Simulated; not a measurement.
# InLa3, r2SCAN: a self-consistent calculation at fixed positions

Program: an electronic-structure code (development build), plane waves with its own PAW datasets. The cell is a known structure type with other elements put in, at an estimated volume. It was generated, and needn't be a real material.

## Input

Lengths are in Å, energies in eV and positions fractional. Keys for the starting density, mixing and convergence are left out.

```yaml
crystal:
  lattice:
    - [5.017716, 0.0, 0.0]
    - [0.0, 5.017716, 0.0]
    - [0.0, 0.0, 5.017716]
  atoms:
    - { symbol: In, position: [0.0, 0.0, 0.0] }
    - { symbol: La, position: [0.0, 0.5, 0.5] }
    - { symbol: La, position: [0.5, 0.0, 0.5] }
    - { symbol: La, position: [0.5, 0.5, 0.0] }
kpoints:
  mp_grid: { grid: [4, 4, 4], shift: [0.0, 0.0, 0.0] }
magnetization:
  spin_polarized: false
scf:
  occupations: { method: cold, width: 0.0122 }
  lower_state_search: "off"
hamiltonian:
  pseudopotentials: { kind: paw }
  xc: r2scan
basis:
  ecutwfc: 500
```

## Result

- Free energy: -24407.2965 eV per cell, -6101.8241 eV per atom (its zero depends on the PAW datasets)
- Energy extrapolated to zero smearing: -24407.2963 eV per cell
- Valence electrons: 46
- k-points at the start of the run: 10
- Spin: not polarised

Electrons near each atom are the smooth valence density's integral over a sphere (radii in Å: In 1.40, La 1.40). The spheres may overlap, only waves up to 11 Å⁻¹ are summed, and the values aren't ionic charges.

| Atom | Electrons |
|---|---|
| In 1 | 11.52 |
| La 2 | 8.30 |
| La 3 | 8.30 |
| La 4 | 8.30 |

Long-wave Fourier components of the smooth valence density, as its integral over the cell times exp(-iG·r), in electrons:

| h k l | d, Å | Re | Im |
|---|---|---|---|
| 0 0 1 | 5.018 | 3.22 | 0.00 |
| 0 1 0 | 5.018 | 3.22 | 0.00 |
| 1 0 0 | 5.018 | 3.22 | 0.00 |
| 0 1 1 | 3.548 | 3.62 | 0.00 |
| 0 1 -1 | 3.548 | 3.62 | 0.00 |
| 1 0 1 | 3.548 | 3.62 | 0.00 |
| 1 0 -1 | 3.548 | 3.62 | 0.00 |
| 1 1 0 | 3.548 | 3.62 | 0.00 |
| 1 -1 0 | 3.548 | 3.62 | 0.00 |
| 1 1 1 | 2.897 | 18.3 | 0.00 |
| 1 1 -1 | 2.897 | 18.3 | 0.00 |
| 1 -1 1 | 2.897 | 18.3 | 0.00 |
| 1 -1 -1 | 2.897 | 18.3 | 0.00 |
| 0 0 2 | 2.509 | 14.6 | 0.00 |

This state isn't known to be the ground state.
